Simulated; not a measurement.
# F6CdPt, PBE with spin-orbit coupling: a self-consistent calculation at fixed positions

Program: an electronic-structure code (development build), plane waves with its own PAW datasets. The cell is strained, with displaced atoms. It was generated, and needn't be a real material.

## Input

Lengths are in Å, energies in eV and positions fractional. Keys for the starting density, mixing and convergence are left out.

```yaml
crystal:
  lattice:
    - [5.054413, -0.006218, 0.030094]
    - [-2.532591, 4.361195, -0.024039]
    - [-2.50034, 1.445916, 4.767785]
  atoms:
    - { symbol: F, position: [0.293231, 0.158181, 0.751683] }
    - { symbol: F, position: [0.899619, 0.35042, 0.789916] }
    - { symbol: F, position: [0.641129, 0.761678, 0.839354] }
    - { symbol: F, position: [0.725474, 0.864882, 0.194455] }
    - { symbol: F, position: [0.071826, 0.603378, 0.219585] }
    - { symbol: F, position: [0.336614, 0.231627, 0.181869] }
    - { symbol: Cd, position: [0.496413, 0.479992, 0.534182] }
    - { symbol: Pt, position: [0.988163, 0.002621, 0.040268] }
kpoints:
  mp_grid: { grid: [4, 4, 4], shift: [0.0, 0.0, 0.0] }
magnetization:
  noncollinear: true
  spin_orbit: true
scf:
  occupations: { method: fermi_dirac, width: 0.0764 }
hamiltonian:
  pseudopotentials: { kind: paw_fr }
  xc: pbe
basis:
  ecutwfc: 420
```

## Result

- Free energy: -25652.6281 eV per cell, -3206.5785 eV per atom (its zero depends on the PAW datasets)
- Energy extrapolated to zero smearing: -25652.6281 eV per cell
- Valence electrons: 80
- k-points at the start of the run: 36
- Spin: spinor wavefunctions, with every site's spin moment under 0.01 μB

Electrons near each atom are the smooth valence density's integral over a sphere (radii in Å: F 0.96, Cd 1.40, Pt 1.40). The spheres may overlap, only waves up to 11 Å⁻¹ are summed, and the values aren't ionic charges.

| Atom | Electrons |
|---|---|
| F 1 | 6.93 |
| F 2 | 6.84 |
| F 3 | 6.89 |
| F 4 | 7.13 |
| F 5 | 6.71 |
| F 6 | 7.10 |
| Cd 7 | 19.51 |
| Pt 8 | 20.06 |

Long-wave Fourier components of the smooth valence density, as the integral over the cell of the density times exp(-iG·r), in electrons:

| h k l | d, Å | Re | Im |
|---|---|---|---|
| 0 0 1 | 4.785 | 8.59 | 0.04 |
| 1 0 0 | 4.188 | -1.76 | 1.16 |
| 0 1 0 | 4.175 | -2.45 | -3.97 |
| 1 -1 -1 | 4.172 | 0.89 | 5.10 |
| 1 -1 0 | 3.758 | 32.7 | 0.73 |
| 0 1 1 | 3.719 | 34.0 | -2.26 |
| 1 0 -1 | 3.718 | 28.2 | 12.0 |
| 1 0 1 | 2.784 | 18.2 | -3.39 |
| 0 1 -1 | 2.776 | 15.6 | 7.58 |
| 1 -1 -2 | 2.759 | 22.9 | 12.8 |
| 2 -1 -1 | 2.527 | 6.90 | 5.82 |
| 1 -2 -1 | 2.522 | 12.7 | 3.72 |
| 1 1 0 | 2.516 | 1.23 | 2.12 |
| 1 -1 1 | 2.415 | -0.82 | 4.07 |

This state isn't known to be the ground state.
